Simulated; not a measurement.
# Sb2Mn2Eu, PBE +U: a self-consistent calculation at fixed positions

Program: an electronic-structure code (development build), plane waves with its own PAW datasets. The cell is strained, with displaced atoms. It was generated, and needn't be a real material.

## Input

Lengths are in Å, energies in eV and positions fractional. Keys for the starting density, mixing and convergence are left out.

```yaml
crystal:
  lattice:
    - [4.552613, 0.002116, -0.005839]
    - [-2.274474, 3.948166, 0.00295]
    - [-0.009787, 5.9e-05, 7.618115]
  atoms:
    - { symbol: Sb, position: [0.331229, 0.660034, 0.263054] }
    - { symbol: Sb, position: [0.667488, 0.32578, 0.748229] }
    - { symbol: Mn, position: [0.314086, 0.651934, 0.625439] }
    - { symbol: Mn, position: [0.666667, 0.324323, 0.382019] }
    - { symbol: Eu, position: [0.98599, 0.992339, 0.005955] }
kpoints:
  mp_grid: { grid: [5, 5, 3], shift: [0.5, 0.5, 0.0] }
magnetization:
  spin_polarized: true
scf:
  occupations: { method: fermi_dirac }
hamiltonian:
  pseudopotentials: { kind: paw }
  xc: pbe
  hubbard:
    projectors: all-electron-ortho-atomic
    sites: [{ species: Mn, l: d, u_eff: 2.78 }]
basis:
  ecutwfc: 420
```

## Result

- Free energy: -29533.1080 eV per cell, -5906.6216 eV per atom (its zero depends on the PAW datasets)
- Energy extrapolated to zero smearing: -29533.0734 eV per cell
- Valence electrons: 77
- k-points at the start of the run: 38
- Spin: collinear
- Total spin moment of the cell: about 7.0 μB

Electrons near each atom are the smooth valence density's integral over a sphere (radii in Å: Sb 1.40, Mn 1.40, Eu 1.40). The spheres may overlap, only waves up to 11 Å⁻¹ are summed, and the values aren't ionic charges. The spin moments are the program's own, from other spheres that don't overlap.

| Atom | Electrons | Spin moment, μB |
|---|---|---|
| Sb 1 | 13.31 | -0.01 |
| Sb 2 | 13.31 | -0.03 |
| Mn 3 | 13.93 | 4.33 |
| Mn 4 | 13.93 | -4.35 |
| Eu 5 | 14.78 | 6.80 |

Long-wave Fourier components of the smooth valence density, as its integral over the cell times exp(-iG·r), in electrons:

| h k l | d, Å | Re | Im |
|---|---|---|---|
| 0 0 1 | 7.618 | -6.22 | -0.06 |
| 0 1 0 | 3.949 | -11.1 | -0.82 |
| 1 0 0 | 3.946 | -9.40 | 0.38 |
| 1 -1 0 | 3.943 | -11.9 | 1.10 |
| 0 0 2 | 3.809 | -8.58 | 0.58 |
| 1 0 -1 | 3.507 | 22.2 | 1.52 |
| 0 1 1 | 3.506 | 23.9 | 0.02 |
| 0 1 -1 | 3.506 | 15.5 | 1.70 |
| 1 -1 -1 | 3.505 | 15.9 | 1.14 |
| 1 0 1 | 3.501 | 14.9 | 1.87 |
| 1 -1 1 | 3.498 | 24.2 | -1.16 |
| 1 0 -2 | 2.744 | 32.5 | 3.77 |
| 1 -1 -2 | 2.743 | 1.75 | 0.77 |
| 0 1 2 | 2.742 | 32.0 | 0.04 |

This state isn't known to be the ground state.
